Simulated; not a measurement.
# Bi6Cl2O8, r2SCAN: a self-consistent calculation at fixed positions

Program: an electronic-structure code (development build), plane waves with its own PAW datasets. The cell is strained, with displaced atoms. It was generated, and needn't be a real material.

## Input

Lengths are in Å, energies in eV and positions fractional. Keys for the starting density, mixing and convergence are left out.

```yaml
crystal:
  lattice:
    - [-0.252754, 5.85163, -0.083142]
    - [5.866314, -0.254893, 0.074002]
    - [-2.925926, 3.17888, -9.12426]
  atoms:
    - { symbol: Bi, position: [0.70157, 0.252768, 0.001158] }
    - { symbol: Bi, position: [0.294081, 0.74994, 0.002465] }
    - { symbol: Bi, position: [0.350907, 0.058005, 0.705407] }
    - { symbol: Bi, position: [0.059729, 0.430014, 0.294552] }
    - { symbol: Bi, position: [0.644281, 0.92741, 0.293394] }
    - { symbol: Bi, position: [0.938173, 0.566373, 0.70525] }
    - { symbol: Cl, position: [0.503114, 0.497214, 0.498519] }
    - { symbol: Cl, position: [0.000385, 0.998872, 0.500917] }
    - { symbol: O, position: [0.132253, 0.398275, 0.814628] }
    - { symbol: O, position: [0.937293, 0.104122, 0.188764] }
    - { symbol: O, position: [0.868913, 0.606383, 0.183896] }
    - { symbol: O, position: [0.054614, 0.887092, 0.809338] }
    - { symbol: O, position: [0.630851, 0.521791, 0.8695] }
    - { symbol: O, position: [0.505915, 0.980832, 0.130452] }
    - { symbol: O, position: [0.36497, 0.482428, 0.129468] }
    - { symbol: O, position: [0.498569, 0.012309, 0.866234] }
kpoints:
  mp_grid: { grid: [3, 3, 2], shift: [0.5, 0.0, 0.5] }
magnetization:
  spin_polarized: false
scf:
  occupations: { method: fermi_dirac, width: 0.1076 }
  lower_state_search: "off"
hamiltonian:
  pseudopotentials: { kind: paw }
  xc: r2scan
basis:
  ecutwfc: 500
```

## Result

- Free energy: -81182.0193 eV per cell, -5073.8762 eV per atom (its zero depends on the PAW datasets)
- Energy extrapolated to zero smearing: -81182.0193 eV per cell
- Valence electrons: 152
- k-points at the start of the run: 9
- Spin: not polarised

Electrons near each atom are the smooth valence density's integral over a sphere (radii in Å: Bi 1.40, Cl 1.28, O 0.95). The spheres may overlap, only waves up to 11 Å⁻¹ are summed, and the values aren't ionic charges.

| Atom | Electrons |
|---|---|
| Bi 1 | 12.55 |
| Bi 2 | 12.58 |
| Bi 3 | 12.75 |
| Bi 4 | 12.79 |
| Bi 5 | 12.78 |
| Bi 6 | 12.85 |
| Cl 7 | 6.19 |
| Cl 8 | 6.19 |
| O 9 | 5.61 |
| O 10 | 5.73 |
| O 11 | 5.63 |
| O 12 | 5.75 |
| O 13 | 5.70 |
| O 14 | 5.69 |
| O 15 | 5.70 |
| O 16 | 5.68 |

Long-wave Fourier components of the smooth valence density, as its integral over the cell times exp(-iG·r), in electrons:

| h k l | d, Å | Re | Im |
|---|---|---|---|
| 0 0 1 | 9.044 | 24.2 | -0.19 |
| 1 0 1 | 5.597 | 0.29 | 0.38 |
| 0 1 0 | 5.573 | -0.28 | 1.46 |
| 0 1 -1 | 5.560 | 0.14 | 0.13 |
| 1 0 0 | 5.508 | 0.24 | 0.24 |
| 0 0 2 | 4.522 | -21.1 | -0.78 |
| 1 -1 1 | 4.322 | 14.0 | -0.27 |
| 1 0 2 | 4.252 | -26.1 | -0.39 |
| 0 1 1 | 4.207 | -1.20 | 0.41 |
| 0 1 -2 | 4.190 | -1.16 | -0.31 |
| 1 0 -1 | 4.136 | -26.4 | -0.21 |
| 1 1 0 | 3.962 | -13.2 | -0.67 |
| 1 -1 2 | 3.927 | -7.62 | 0.01 |
| 1 -1 0 | 3.873 | -25.5 | 0.11 |

This state isn't known to be the ground state.
